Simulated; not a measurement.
# O6CoSbSr2, PBE: a self-consistent calculation at fixed positions

Program: an electronic-structure code (development build), plane waves with its own PAW datasets. The cell is a known structure type with other elements put in, then strained and with its atoms displaced. It was generated, and needn't be a real material.

## Input

Lengths are in Å, energies in eV and positions fractional. Keys for the starting density, mixing and convergence are left out.

```yaml
crystal:
  lattice:
    - [0.015132, 5.539936, -0.011748]
    - [5.530766, 0.015132, 0.00373]
    - [2.770284, 2.78593, -3.958497]
  atoms:
    - { symbol: O, position: [0.231364, 0.288149, 0.015758] }
    - { symbol: O, position: [0.282484, 0.742285, 0.014951] }
    - { symbol: O, position: [0.812328, 0.746627, 0.957419] }
    - { symbol: O, position: [0.695832, 0.250553, 0.948897] }
    - { symbol: Co, position: [0.034397, 0.97598, 0.988182] }
    - { symbol: Sb, position: [0.489343, 0.520237, 0.996742] }
    - { symbol: Sr, position: [0.752264, 0.24317, 0.495173] }
    - { symbol: Sr, position: [0.259518, 0.774377, 0.490918] }
    - { symbol: O, position: [0.281478, 0.269926, 0.445936] }
    - { symbol: O, position: [0.763339, 0.739832, 0.49848] }
kpoints:
  mp_grid: { grid: [4, 4, 5], shift: [0.0, 0.5, 0.0] }
magnetization:
  spin_polarized: false
scf:
  occupations: { method: fermi_dirac }
  lower_state_search: "off"
hamiltonian:
  pseudopotentials: { kind: paw }
  xc: pbe
basis:
  ecutwfc: 420
```

## Result

- Free energy: -22104.0238 eV per cell, -2210.4024 eV per atom (its zero depends on the PAW datasets)
- Energy extrapolated to zero smearing: -22103.9668 eV per cell
- Valence electrons: 88
- k-points at the start of the run: 40
- Spin: not polarised

Electrons near each atom are the smooth valence density's integral over a sphere (radii in Å: O 0.95, Co 1.39, Sb 1.40, Sr 1.40). The spheres may overlap, only waves up to 11 Å⁻¹ are summed, and the values aren't ionic charges.

| Atom | Electrons |
|---|---|
| O 1 | 5.79 |
| O 2 | 5.99 |
| O 3 | 5.73 |
| O 4 | 5.71 |
| Co 5 | 16.87 |
| Sb 6 | 15.36 |
| Sr 7 | 8.10 |
| Sr 8 | 8.09 |
| O 9 | 5.85 |
| O 10 | 5.71 |

Long-wave Fourier components of the smooth valence density, as its integral over the cell times exp(-iG·r), in electrons:

| h k l | d, Å | Re | Im |
|---|---|---|---|
| 1 0 1 | 4.546 | -2.06 | -3.97 |
| 0 1 0 | 4.535 | 1.78 | 3.60 |
| 0 1 1 | 4.529 | -0.36 | 4.59 |
| 1 0 0 | 4.528 | 1.83 | -4.29 |
| 0 0 1 | 3.954 | 22.2 | 0.93 |
| 1 1 1 | 3.925 | 21.4 | 3.91 |
| 1 -1 0 | 3.903 | 21.0 | -5.04 |
| 1 1 2 | 2.788 | 18.4 | 2.06 |
| 1 -1 1 | 2.784 | 20.4 | -2.46 |
| 1 1 0 | 2.783 | 20.1 | 2.28 |
| 1 -1 -1 | 2.772 | 17.7 | -1.70 |
| 2 0 1 | 2.770 | 22.1 | -4.10 |
| 0 2 1 | 2.765 | 19.7 | 2.61 |
| 1 0 2 | 2.384 | 0.42 | -2.59 |

This state isn't known to be the ground state.
